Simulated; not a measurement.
# LuFe2O4, PBE: a self-consistent calculation at fixed positions

Program: an electronic-structure code (development build), plane waves with its own PAW datasets. The cell is strained, with displaced atoms. It was generated, and needn't be a real material.

## Input

Lengths are in Å, energies in eV and positions fractional. Keys for the starting density, mixing and convergence are left out.

```yaml
crystal:
  lattice:
    - [3.262455, -0.011959, -0.010269]
    - [-1.641584, 2.918899, 0.036341]
    - [-0.018246, -1.853688, 8.221226]
  atoms:
    - { symbol: Lu, position: [0.989201, 0.990663, 0.994025] }
    - { symbol: Fe, position: [0.20143, 0.465972, 0.646567] }
    - { symbol: Fe, position: [0.871727, 0.613399, 0.36846] }
    - { symbol: O, position: [0.112536, 0.248995, 0.407182] }
    - { symbol: O, position: [0.871589, 0.701162, 0.602867] }
    - { symbol: O, position: [0.268965, 0.558715, 0.893203] }
    - { symbol: O, position: [0.73862, 0.399078, 0.138439] }
kpoints:
  mp_grid: { grid: [6, 6, 3], shift: [0.0, 0.5, 0.0] }
magnetization:
  spin_polarized: false
scf:
  occupations: { method: fermi_dirac }
  lower_state_search: "off"
hamiltonian:
  pseudopotentials: { kind: paw }
  xc: pbe
basis:
  ecutwfc: 420
```

## Result

- Free energy: -25964.1578 eV per cell, -3709.1654 eV per atom (its zero depends on the PAW datasets)
- Energy extrapolated to zero smearing: -25964.0277 eV per cell
- Valence electrons: 81
- k-points at the start of the run: 54
- Spin: not polarised

Electrons near each atom are the smooth valence density's integral over a sphere (radii in Å: Lu 1.40, Fe 1.40, O 0.95). The spheres may overlap, only waves up to 11 Å⁻¹ are summed, and the values aren't ionic charges.

| Atom | Electrons |
|---|---|
| Lu 1 | 23.46 |
| Fe 2 | 16.61 |
| Fe 3 | 16.65 |
| O 4 | 5.73 |
| O 5 | 5.78 |
| O 6 | 5.85 |
| O 7 | 5.75 |

Long-wave Fourier components of the smooth valence density, as its integral over the cell times exp(-iG·r), in electrons:

| h k l | d, Å | Re | Im |
|---|---|---|---|
| 0 0 1 | 8.241 | 2.90 | 1.24 |
| 0 0 2 | 4.120 | 19.1 | 1.59 |
| 0 1 -1 | 2.885 | 25.2 | -0.15 |
| 0 1 0 | 2.848 | -11.3 | 4.67 |
| 1 -1 0 | 2.841 | 16.5 | 0.22 |
| 1 0 0 | 2.821 | 32.8 | -1.13 |
| 1 -1 1 | 2.772 | -6.82 | 3.16 |
| 1 0 -1 | 2.763 | -12.8 | 3.73 |
| 0 0 3 | 2.747 | 31.6 | 0.69 |
| 0 1 -2 | 2.613 | 23.9 | -2.68 |
| 1 -1 -1 | 2.608 | 28.1 | 1.09 |
| 1 0 1 | 2.584 | 19.4 | -0.99 |
| 0 1 1 | 2.533 | 22.1 | -4.70 |
| 1 0 -2 | 2.456 | 19.5 | -3.83 |

This state isn't known to be the ground state.
